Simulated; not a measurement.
# Se8Gd6, PBE: a self-consistent calculation at fixed positions

Program: an electronic-structure code (development build), plane waves with its own PAW datasets. The cell is a known structure type with other elements put in, then strained and with its atoms displaced. It was generated, and needn't be a real material.

## Input

Lengths are in Å, energies in eV and positions fractional. Keys for the starting density, mixing and convergence are left out.

```yaml
crystal:
  lattice:
    - [-4.671976, 4.374197, 4.317155]
    - [4.563109, -4.538662, 4.372753]
    - [4.609125, 4.475811, -4.481619]
  atoms:
    - { symbol: Se, position: [0.166267, 0.168902, 0.167276] }
    - { symbol: Se, position: [0.831778, 0.50636, 0.011876] }
    - { symbol: Se, position: [0.49677, 0.004005, 0.326185] }
    - { symbol: Se, position: [0.99621, 0.834205, 0.505497] }
    - { symbol: Se, position: [0.342208, 0.511538, 0.011152] }
    - { symbol: Se, position: [0.668919, 0.668659, 0.678924] }
    - { symbol: Se, position: [0.004073, 0.333059, 0.502856] }
    - { symbol: Se, position: [0.512059, 0.004412, 0.837142] }
    - { symbol: Gd, position: [0.250323, 0.621312, 0.375228] }
    - { symbol: Gd, position: [0.375819, 0.254695, 0.629574] }
    - { symbol: Gd, position: [0.754564, 0.877878, 0.119789] }
    - { symbol: Gd, position: [0.126928, 0.745653, 0.870647] }
    - { symbol: Gd, position: [0.623238, 0.381663, 0.24871] }
    - { symbol: Gd, position: [0.880253, 0.128774, 0.761027] }
kpoints:
  mp_grid: { grid: [3, 3, 3], shift: [0.5, 0.5, 0.5] }
magnetization:
  spin_polarized: false
scf:
  occupations: { method: fermi_dirac }
  lower_state_search: "off"
hamiltonian:
  pseudopotentials: { kind: paw }
  xc: pbe
basis:
  ecutwfc: 420
```

## Result

- Free energy: -99730.0497 eV per cell, -7123.5750 eV per atom (its zero depends on the PAW datasets)
- Energy extrapolated to zero smearing: -99727.5052 eV per cell
- Valence electrons: 236
- k-points at the start of the run: 14
- Spin: not polarised

Electrons near each atom are the smooth valence density's integral over a sphere (radii in Å: Se 1.40, Gd 1.40). The spheres may overlap, only waves up to 11 Å⁻¹ are summed, and the values aren't ionic charges.

| Atom | Electrons |
|---|---|
| Se 1 | 15.09 |
| Se 2 | 15.08 |
| Se 3 | 15.04 |
| Se 4 | 15.06 |
| Se 5 | 15.08 |
| Se 6 | 15.09 |
| Se 7 | 15.06 |
| Se 8 | 15.07 |
| Gd 9 | 15.76 |
| Gd 10 | 15.77 |
| Gd 11 | 15.78 |
| Gd 12 | 15.77 |
| Gd 13 | 15.77 |
| Gd 14 | 15.76 |

Long-wave Fourier components of the smooth valence density, as its integral over the cell times exp(-iG·r), in electrons:

| h k l | d, Å | Re | Im |
|---|---|---|---|
| 1 -1 0 | 6.413 | 2.39 | 1.35 |
| 1 0 -1 | 6.384 | -0.42 | 1.97 |
| 0 0 1 | 6.320 | 3.31 | -0.41 |
| 0 1 -1 | 6.317 | 2.09 | -0.31 |
| 0 1 0 | 6.228 | -1.52 | 0.59 |
| 1 0 0 | 6.083 | -0.11 | 0.82 |
| 1 -1 -1 | 4.585 | 0.87 | 0.73 |
| 1 -1 1 | 4.422 | -1.02 | 1.38 |
| 1 1 -1 | 4.342 | 2.30 | -0.78 |
| 1 0 -2 | 3.724 | 14.9 | -11.8 |
| 2 -1 -1 | 3.710 | 11.1 | 16.0 |
| 1 -2 0 | 3.697 | -13.5 | 14.0 |
| 1 -2 1 | 3.671 | 11.5 | -10.7 |
| 0 1 -2 | 3.666 | -11.9 | 10.4 |

This state isn't known to be the ground state.
